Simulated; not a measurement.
# Hf2Zn4, r2SCAN: a self-consistent calculation at fixed positions

Program: an electronic-structure code (development build), plane waves with its own PAW datasets. The cell matches entry 7221109 of the Crystallography Open Database, at 0.971 times its volume per atom.

## Input

Lengths are in Å, energies in eV and positions fractional. Keys for the starting density, mixing and convergence are left out.

```yaml
crystal:
  lattice:
    - [0.0, 3.623698, 3.623698]
    - [3.623698, 0.0, 3.623698]
    - [3.623698, 3.623698, 0.0]
  atoms:
    - { symbol: Hf, position: [0.0, 0.0, 0.0] }
    - { symbol: Hf, position: [0.25, 0.25, 0.25] }
    - { symbol: Zn, position: [0.625, 0.625, 0.625] }
    - { symbol: Zn, position: [0.125, 0.625, 0.625] }
    - { symbol: Zn, position: [0.625, 0.625, 0.125] }
    - { symbol: Zn, position: [0.625, 0.125, 0.625] }
kpoints:
  mp_grid: { grid: [4, 4, 4], shift: [0.0, 0.0, 0.0] }
magnetization:
  spin_polarized: false
scf:
  occupations: { method: fermi_dirac }
  lower_state_search: "off"
hamiltonian:
  pseudopotentials: { kind: paw }
  xc: r2scan
basis:
  ecutwfc: 500
```

## Result

- Free energy: -44770.3713 eV per cell, -7461.7285 eV per atom (its zero depends on the PAW datasets)
- Energy extrapolated to zero smearing: -44770.2730 eV per cell
- Valence electrons: 100
- k-points at the start of the run: 8
- Spin: not polarised

Electrons near each atom are the smooth valence density's integral over a sphere (radii in Å: Hf 1.40, Zn 1.40). The spheres may overlap, only waves up to 11 Å⁻¹ are summed, and the values aren't ionic charges.

| Atom | Electrons |
|---|---|
| Hf 1 | 23.96 |
| Hf 2 | 23.96 |
| Zn 3 | 11.67 |
| Zn 4 | 11.67 |
| Zn 5 | 11.67 |
| Zn 6 | 11.67 |

Long-wave Fourier components of the smooth valence density, as its integral over the cell times exp(-iG·r), in electrons:

| h k l | d, Å | Re | Im |
|---|---|---|---|
| 0 0 1 | 4.184 | 6.81 | -6.81 |
| 0 1 0 | 4.184 | 6.81 | -6.81 |
| 1 0 0 | 4.184 | 6.81 | -6.81 |
| 1 1 1 | 4.184 | 6.81 | 6.81 |
| 0 1 -1 | 2.562 | 30.8 | 0.00 |
| 1 0 -1 | 2.562 | 30.8 | 0.00 |
| 1 1 2 | 2.562 | 30.8 | 0.00 |
| 1 2 1 | 2.562 | 30.8 | 0.00 |
| 1 -1 0 | 2.562 | 30.8 | 0.00 |
| 2 1 1 | 2.562 | 30.8 | 0.00 |
| 0 1 2 | 2.185 | 23.0 | 23.0 |
| 0 2 1 | 2.185 | 23.0 | 23.0 |
| 1 0 2 | 2.185 | 23.0 | 23.0 |
| 1 1 -1 | 2.185 | 23.0 | -23.0 |

This state isn't known to be the ground state.
